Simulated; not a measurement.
# ScO, PBE0: a self-consistent calculation at fixed positions

Program: an electronic-structure code (development build), plane waves with its own PAW datasets. The cell is a known structure type with other elements put in, then strained and with its atoms displaced. It was generated, and needn't be a real material.

## Input

Lengths are in Å, energies in eV and positions fractional. Keys for the starting density, mixing and convergence are left out.

```yaml
crystal:
  lattice:
    - [2.962126, -0.063551, 0.022371]
    - [-0.063551, 3.009321, 0.025869]
    - [0.022371, 0.025869, 3.047083]
  atoms:
    - { symbol: Sc, position: [0.498969, 0.488858, 0.48244] }
    - { symbol: O, position: [0.979944, 0.01117, 0.028983] }
kpoints:
  mp_grid: { grid: [4, 4, 4], shift: [0, 0, 0] }
magnetization:
  spin_polarized: false
scf:
  occupations: { method: cold, width: 0.0293 }
hamiltonian:
  pseudopotentials: { kind: paw }
  xc: pbe0
basis:
  ecutwfc: 420
```

## Result

The hybrid ran on the mesh above. Its free energy and density were then corrected to a 6×6×6 mesh, by adding the change that a PBE run showed between the two meshes.

- Free energy: -2704.7582 eV per cell, -1352.3791 eV per atom (its zero depends on the PAW datasets)
- Valence electrons: 17
- k-points at the start of the run: 36
- Spin: not polarised

Electrons near each atom are the smooth valence density's integral over a sphere (radii in Å: Sc 1.40, O 0.95). The spheres may overlap, only waves up to 11 Å⁻¹ are summed, and the values aren't ionic charges.

| Atom | Electrons |
|---|---|
| Sc 1 | 9.46 |
| O 2 | 5.58 |

Long-wave Fourier components of the smooth valence density, as the integral over the cell of the density times exp(-iG·r), in electrons:

| h k l | d, Å | Re | Im |
|---|---|---|---|
| 0 0 1 | 3.046 | -1.90 | -1.57 |
| 0 1 0 | 3.007 | -1.79 | -0.78 |
| 1 0 0 | 2.960 | -1.76 | 0.54 |
| 0 1 1 | 2.159 | 7.70 | -0.01 |
| 1 -1 0 | 2.156 | 7.72 | 0.36 |
| 1 0 1 | 2.139 | 7.72 | 0.34 |
| 0 1 -1 | 2.122 | 7.67 | 0.18 |
| 1 0 -1 | 2.107 | 7.41 | 0.52 |
| 1 1 0 | 2.066 | 7.33 | 0.50 |
| 1 -1 -1 | 1.761 | -1.06 | 1.43 |
| 1 -1 1 | 1.759 | -0.93 | -0.12 |
| 1 1 1 | 1.728 | -0.87 | -0.87 |
| 1 1 -1 | 1.692 | -0.94 | 0.61 |
| 0 0 2 | 1.523 | 4.19 | -0.08 |

This state isn't known to be the ground state.
